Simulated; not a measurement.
# AuO6Nd3, a composed functional: a self-consistent calculation at fixed positions

Program: an electronic-structure code (development build), plane waves with its own PAW datasets. The cell is a known structure type with other elements put in, at an estimated volume. It was generated, and needn't be a real material.

## Input

Lengths are in Å, energies in eV and positions fractional. Keys for the starting density, mixing and convergence are left out.

```yaml
crystal:
  lattice:
    - [3.73293337, 0.0, 0.0]
    - [-0.08090463, 5.63918049, 0.0]
    - [-1.59156428, -0.13808236, 6.90179922]
  atoms:
    - { symbol: Au, position: [0.0, 0.0, 0.0] }
    - { symbol: O, position: [0.13, 0.797, 0.793] }
    - { symbol: O, position: [0.87, 0.203, 0.207] }
    - { symbol: O, position: [0.162, 0.303, 0.885] }
    - { symbol: O, position: [0.838, 0.697, 0.115] }
    - { symbol: Nd, position: [0.0, 0.0, 0.5] }
    - { symbol: Nd, position: [0.3886, 0.4763, 0.2362] }
    - { symbol: Nd, position: [0.6114, 0.5237, 0.7638] }
    - { symbol: O, position: [0.484, 0.741, 0.478] }
    - { symbol: O, position: [0.516, 0.259, 0.522] }
kpoints:
  mp_grid: { grid: [5, 3, 3], shift: [0.5, 0.0, 0.0] }
magnetization:
  spin_polarized: false
scf:
  occupations: { method: fermi_dirac }
  lower_state_search: "off"
hamiltonian:
  pseudopotentials: { kind: paw }
  xc: { exchange: { slater: 0.69, rpbe: 0.31 }, correlation: pbe }
basis:
  ecutwfc: 420
```

## Result

- Free energy: -37698.8592 eV per cell, -3769.8859 eV per atom (its zero depends on the PAW datasets)
- Energy extrapolated to zero smearing: -37698.0604 eV per cell
- Valence electrons: 97
- k-points at the start of the run: 23
- Spin: not polarised

Electrons near each atom are the smooth valence density's integral over a sphere (radii in Å: Au 1.40, O 0.95, Nd 1.40). The spheres may overlap, only waves up to 11 Å⁻¹ are summed, and the values aren't ionic charges.

| Atom | Electrons |
|---|---|
| Au 1 | 18.21 |
| O 2 | 5.64 |
| O 3 | 5.64 |
| O 4 | 5.59 |
| O 5 | 5.59 |
| Nd 6 | 11.59 |
| Nd 7 | 11.63 |
| Nd 8 | 11.63 |
| O 9 | 5.65 |
| O 10 | 5.65 |

Long-wave Fourier components of the smooth valence density, as its integral over the cell times exp(-iG·r), in electrons:

| h k l | d, Å | Re | Im |
|---|---|---|---|
| 0 0 1 | 6.902 | 7.67 | 0.00 |
| 0 1 0 | 5.638 | 4.60 | 0.00 |
| 0 1 -1 | 4.410 | 7.09 | 0.00 |
| 0 1 1 | 4.324 | -1.82 | 0.00 |
| 1 0 0 | 3.637 | 11.0 | 0.00 |
| 1 0 -1 | 3.565 | 17.5 | 0.00 |
| 0 0 2 | 3.451 | 7.74 | 0.00 |
| 1 -1 0 | 3.082 | 30.9 | 0.00 |
| 1 1 0 | 3.031 | 27.7 | 0.00 |
| 1 -1 -1 | 3.024 | -1.68 | 0.00 |
| 1 1 -1 | 3.003 | -6.11 | 0.00 |
| 0 1 -2 | 2.970 | 26.3 | 0.00 |
| 1 0 1 | 2.955 | 20.7 | 0.00 |
| 0 1 2 | 2.917 | 28.2 | 0.00 |

This state isn't known to be the ground state.
